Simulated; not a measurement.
# K3GaF6, PBE: a self-consistent calculation at fixed positions

Program: an electronic-structure code (development build), plane waves with its own PAW datasets. The cell is strained, with displaced atoms. It was generated, and needn't be a real material.

## Input

Lengths are in Å, energies in eV and positions fractional. Keys for the starting density, mixing and convergence are left out.

```yaml
crystal:
  lattice:
    - [-0.069658, 4.121893, 4.241357]
    - [4.419916, -0.146599, 4.318298]
    - [4.296294, 4.075211, -0.022977]
  atoms:
    - { symbol: K, position: [0.287556, 0.254793, 0.220429] }
    - { symbol: K, position: [0.733531, 0.765132, 0.720028] }
    - { symbol: K, position: [0.989305, 0.976341, 0.029812] }
    - { symbol: Ga, position: [0.499138, 0.473362, 0.570792] }
    - { symbol: F, position: [0.668368, 0.295959, 0.288293] }
    - { symbol: F, position: [0.271279, 0.713652, 0.270855] }
    - { symbol: F, position: [0.255624, 0.721266, 0.736969] }
    - { symbol: F, position: [0.718978, 0.307019, 0.710131] }
    - { symbol: F, position: [0.304435, 0.312508, 0.70563] }
    - { symbol: F, position: [0.74508, 0.741194, 0.281656] }
kpoints:
  mp_grid: { grid: [4, 4, 4], shift: [0.0, 0.0, 0.5] }
magnetization:
  spin_polarized: false
scf:
  occupations: { method: fermi_dirac }
  lower_state_search: "off"
hamiltonian:
  pseudopotentials: { kind: paw }
  xc: pbe
basis:
  ecutwfc: 420
```

## Result

- Free energy: -13252.7946 eV per cell, -1325.2795 eV per atom (its zero depends on the PAW datasets)
- Energy extrapolated to zero smearing: -13252.7946 eV per cell
- Valence electrons: 82
- k-points at the start of the run: 32
- Spin: not polarised

Electrons near each atom are the smooth valence density's integral over a sphere (radii in Å: K 1.40, Ga 1.40, F 0.96). The spheres may overlap, only waves up to 11 Å⁻¹ are summed, and the values aren't ionic charges.

| Atom | Electrons |
|---|---|
| K 1 | 7.82 |
| K 2 | 7.80 |
| K 3 | 8.20 |
| Ga 4 | 15.62 |
| F 5 | 6.71 |
| F 6 | 6.71 |
| F 7 | 6.74 |
| F 8 | 6.97 |
| F 9 | 6.95 |
| F 10 | 6.73 |

Long-wave Fourier components of the smooth valence density, as its integral over the cell times exp(-iG·r), in electrons:

| h k l | d, Å | Re | Im |
|---|---|---|---|
| 0 1 0 | 5.079 | -13.0 | 0.25 |
| 1 0 0 | 4.958 | -14.1 | 0.02 |
| 0 0 1 | 4.889 | -10.5 | 2.97 |
| 1 1 1 | 4.850 | -5.98 | 3.49 |
| 0 1 1 | 4.389 | 17.3 | -4.87 |
| 1 1 0 | 4.290 | 17.9 | 10.4 |
| 1 0 1 | 4.168 | 16.3 | -7.13 |
| 1 -1 0 | 3.092 | 16.1 | -5.56 |
| 1 2 1 | 3.086 | 15.5 | 3.49 |
| 1 0 -1 | 3.050 | 14.4 | 1.13 |
| 0 1 -1 | 3.025 | 13.6 | 7.87 |
| 1 1 2 | 2.957 | 10.7 | -8.06 |
| 2 1 1 | 2.955 | 13.3 | 5.54 |
| 0 2 1 | 2.677 | -4.47 | 1.13 |

This state isn't known to be the ground state.
